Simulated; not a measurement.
# Cd6, r2SCAN: a self-consistent calculation at fixed positions

Program: an electronic-structure code (development build), plane waves with its own PAW datasets. The cell is a slab in vacuum. It was generated, and needn't be a real material.

## Input

Lengths are in Å, energies in eV and positions fractional. Keys for the starting density, mixing and convergence are left out.

```yaml
crystal:
  lattice:
    - [5.748083, 0.0, 0.0]
    - [0.038693, 3.060743, 0.0]
    - [0.0, 0.0, 23.11867224]
  atoms:
    - { symbol: Cd, position: [0.277119, 0.522061, 0.36766817] }
    - { symbol: Cd, position: [0.258673, 0.984756, 0.47305862] }
    - { symbol: Cd, position: [0.320215, 0.494023, 0.58645611] }
    - { symbol: Cd, position: [0.753811, 0.912592, 0.40395401] }
    - { symbol: Cd, position: [0.787036, 0.525807, 0.52815548] }
    - { symbol: Cd, position: [0.776554, 0.963905, 0.63233183] }
kpoints:
  mp_grid: { grid: [3, 6, 1], shift: [0.5, 0.0, 0.0] }
magnetization:
  spin_polarized: false
scf:
  occupations: { method: fermi_dirac, width: 0.0562 }
  lower_state_search: "off"
hamiltonian:
  pseudopotentials: { kind: paw }
  xc: r2scan
efield:
  axis: 3
  dipole_correction: true
basis:
  ecutwfc: 500
```

## Result

- Free energy: -49607.2625 eV per cell, -8267.8771 eV per atom (its zero depends on the PAW datasets)
- Energy extrapolated to zero smearing: -49607.2444 eV per cell
- Valence electrons: 120
- k-points at the start of the run: 10
- Spin: not polarised

Electrons near each atom are the smooth valence density's integral over a sphere (radii in Å: Cd 1.40). The spheres may overlap, only waves up to 11 Å⁻¹ are summed, and the values aren't ionic charges.

| Atom | Electrons |
|---|---|
| Cd 1 | 18.66 |
| Cd 2 | 18.73 |
| Cd 3 | 18.67 |
| Cd 4 | 18.64 |
| Cd 5 | 18.74 |
| Cd 6 | 18.66 |

Long-wave Fourier components of the smooth valence density, as its integral over the cell times exp(-iG·r), in electrons:

| h k l | d, Å | Re | Im |
|---|---|---|---|
| 0 0 1 | 23.119 | -99.1 | -0.85 |
| 0 0 2 | 11.559 | 48.8 | 0.69 |
| 0 0 3 | 7.706 | 2.90 | 0.87 |
| 0 0 4 | 5.780 | -30.8 | -3.23 |
| 1 0 0 | 5.748 | -4.08 | 1.25 |
| 1 0 1 | 5.578 | -10.3 | 0.70 |
| 1 0 -1 | 5.578 | 16.4 | -1.51 |
| 1 0 2 | 5.146 | 15.0 | -2.17 |
| 1 0 -2 | 5.146 | -15.8 | -1.07 |
| 0 0 5 | 4.624 | 27.7 | 5.22 |
| 1 0 3 | 4.607 | -7.77 | 1.90 |
| 1 0 -3 | 4.607 | 2.00 | 5.34 |
| 1 0 4 | 4.075 | -2.39 | -0.47 |
| 1 0 -4 | 4.075 | 13.8 | -8.23 |

This state isn't known to be the ground state.
